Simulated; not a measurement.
# Sb2Na6, PBE0: a self-consistent calculation at fixed positions

Program: an electronic-structure code (development build), plane waves with its own PAW datasets. The cell matches entry 1010292 of the Crystallography Open Database, at 0.978 times its volume per atom.

## Input

Lengths are in Å, energies in eV and positions fractional. Keys for the starting density, mixing and convergence are left out.

```yaml
crystal:
  lattice:
    - [5.316173, 0.0, 0.0]
    - [-2.658087, 4.603945, 0.0]
    - [0.0, 0.0, 9.427149]
  atoms:
    - { symbol: Sb, position: [0.3333, 0.6667, 0.25] }
    - { symbol: Sb, position: [0.6666, 0.3333, 0.75] }
    - { symbol: Na, position: [0.0, 0.0, 0.25] }
    - { symbol: Na, position: [0.0, 0.0, 0.75] }
    - { symbol: Na, position: [0.3333, 0.6667, 0.583] }
    - { symbol: Na, position: [0.6666, 0.3333, 0.083] }
    - { symbol: Na, position: [0.3333, 0.6667, 0.917] }
    - { symbol: Na, position: [0.6667, 0.3334, 0.417] }
kpoints:
  mp_grid: { grid: [3, 3, 1], shift: [0, 0, 0] }
magnetization:
  spin_polarized: false
scf:
  occupations: { method: methfessel_paxton, width: 0.2004 }
hamiltonian:
  pseudopotentials: { kind: paw }
  xc: pbe0
basis:
  ecutwfc: 420
```

## Result

The hybrid ran on the mesh above. Its free energy and density were then corrected to a 4×4×2 mesh, by adding the change that a PBE run showed between the two meshes.

- Free energy: -21900.1400 eV per cell, -2737.5175 eV per atom (its zero depends on the PAW datasets)
- Valence electrons: 84
- k-points at the start of the run: 5
- Spin: not polarised

Electrons near each atom are the smooth valence density's integral over a sphere (radii in Å: Sb 1.40, Na 1.40). The spheres may overlap, only waves up to 11 Å⁻¹ are summed, and the values aren't ionic charges.

| Atom | Electrons |
|---|---|
| Sb 1 | 13.15 |
| Sb 2 | 13.15 |
| Na 3 | 8.30 |
| Na 4 | 8.30 |
| Na 5 | 8.24 |
| Na 6 | 8.24 |
| Na 7 | 8.24 |
| Na 8 | 8.24 |

Long-wave Fourier components of the smooth valence density, as its integral over the cell times exp(-iG·r), in electrons:

| h k l | d, Å | Re | Im |
|---|---|---|---|
| 0 0 2 | 4.714 | -24.1 | 0.00 |
| 0 1 0 | 4.604 | -12.0 | 0.00 |
| 1 -1 0 | 4.604 | -12.0 | -0.01 |
| 1 0 0 | 4.604 | -12.0 | -0.01 |
| 0 1 1 | 4.137 | 6.68 | 0.00 |
| 0 1 -1 | 4.137 | -6.67 | 0.00 |
| 1 -1 1 | 4.137 | 6.67 | 0.00 |
| 1 -1 -1 | 4.137 | -6.67 | 0.00 |
| 1 0 1 | 4.137 | -6.68 | -0.01 |
| 1 0 -1 | 4.137 | 6.67 | 0.00 |
| 0 1 2 | 3.294 | -11.2 | 0.00 |
| 0 1 -2 | 3.294 | -11.2 | 0.00 |
| 1 -1 2 | 3.294 | -11.2 | 0.00 |
| 1 -1 -2 | 3.294 | -11.2 | 0.00 |

This state isn't known to be the ground state.
